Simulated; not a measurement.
# Pb4Pt4, a composed functional: a self-consistent calculation at fixed positions

Program: an electronic-structure code (development build), plane waves with its own PAW datasets. The cell is a known structure type with other elements put in, then strained and with its atoms displaced. It was generated, and needn't be a real material.

## Input

Lengths are in Å, energies in eV and positions fractional. Keys for the starting density, mixing and convergence are left out.

```yaml
crystal:
  lattice:
    - [6.758746, 0.180836, -0.069314]
    - [0.170474, 6.526828, 0.026786]
    - [-0.042027, 0.017228, 3.919503]
  atoms:
    - { symbol: Pb, position: [0.575925, 0.142521, 0.259018] }
    - { symbol: Pb, position: [0.431399, 0.815927, 0.782134] }
    - { symbol: Pb, position: [0.106223, 0.295598, 0.699961] }
    - { symbol: Pb, position: [0.907087, 0.6944, 0.258823] }
    - { symbol: Pt, position: [0.18071, 0.017098, 0.269025] }
    - { symbol: Pt, position: [0.799703, 0.049102, 0.785633] }
    - { symbol: Pt, position: [0.676579, 0.502973, 0.76936] }
    - { symbol: Pt, position: [0.319384, 0.51502, 0.243896] }
kpoints:
  mp_grid: { grid: [3, 3, 5], shift: [0.5, 0.5, 0.5] }
magnetization:
  spin_polarized: false
scf:
  occupations: { method: fermi_dirac }
  lower_state_search: "off"
hamiltonian:
  pseudopotentials: { kind: paw }
  xc: { exchange: r2scan, correlation: pbesol }
basis:
  ecutwfc: 500
```

## Result

- Free energy: -97943.7644 eV per cell, -12242.9705 eV per atom (its zero depends on the PAW datasets)
- Energy extrapolated to zero smearing: -97943.7152 eV per cell
- Valence electrons: 128
- k-points at the start of the run: 23
- Spin: not polarised

Electrons near each atom are the smooth valence density's integral over a sphere (radii in Å: Pb 1.40, Pt 1.40). The spheres may overlap, only waves up to 11 Å⁻¹ are summed, and the values aren't ionic charges.

| Atom | Electrons |
|---|---|
| Pb 1 | 12.27 |
| Pb 2 | 12.19 |
| Pb 3 | 12.17 |
| Pb 4 | 12.03 |
| Pt 5 | 17.08 |
| Pt 6 | 17.17 |
| Pt 7 | 16.98 |
| Pt 8 | 16.94 |

Long-wave Fourier components of the smooth valence density, as its integral over the cell times exp(-iG·r), in electrons:

| h k l | d, Å | Re | Im |
|---|---|---|---|
| 1 0 0 | 6.751 | -4.38 | 0.23 |
| 0 1 0 | 6.520 | 3.97 | -3.41 |
| 1 1 0 | 4.819 | 7.90 | -2.59 |
| 1 -1 0 | 4.570 | 8.00 | 5.03 |
| 0 0 1 | 3.919 | 1.42 | -0.93 |
| 1 0 -1 | 3.421 | 23.0 | 7.73 |
| 2 0 0 | 3.375 | -17.2 | -3.51 |
| 0 1 1 | 3.373 | 5.03 | 1.38 |
| 1 0 1 | 3.358 | -31.0 | 2.73 |
| 0 1 -1 | 3.345 | -4.12 | 5.27 |
| 0 2 0 | 3.260 | 24.1 | -14.8 |
| 2 1 0 | 3.064 | -22.1 | 1.17 |
| 1 1 -1 | 3.053 | -19.7 | -2.07 |
| 1 1 1 | 3.028 | 27.8 | 5.19 |

This state isn't known to be the ground state.
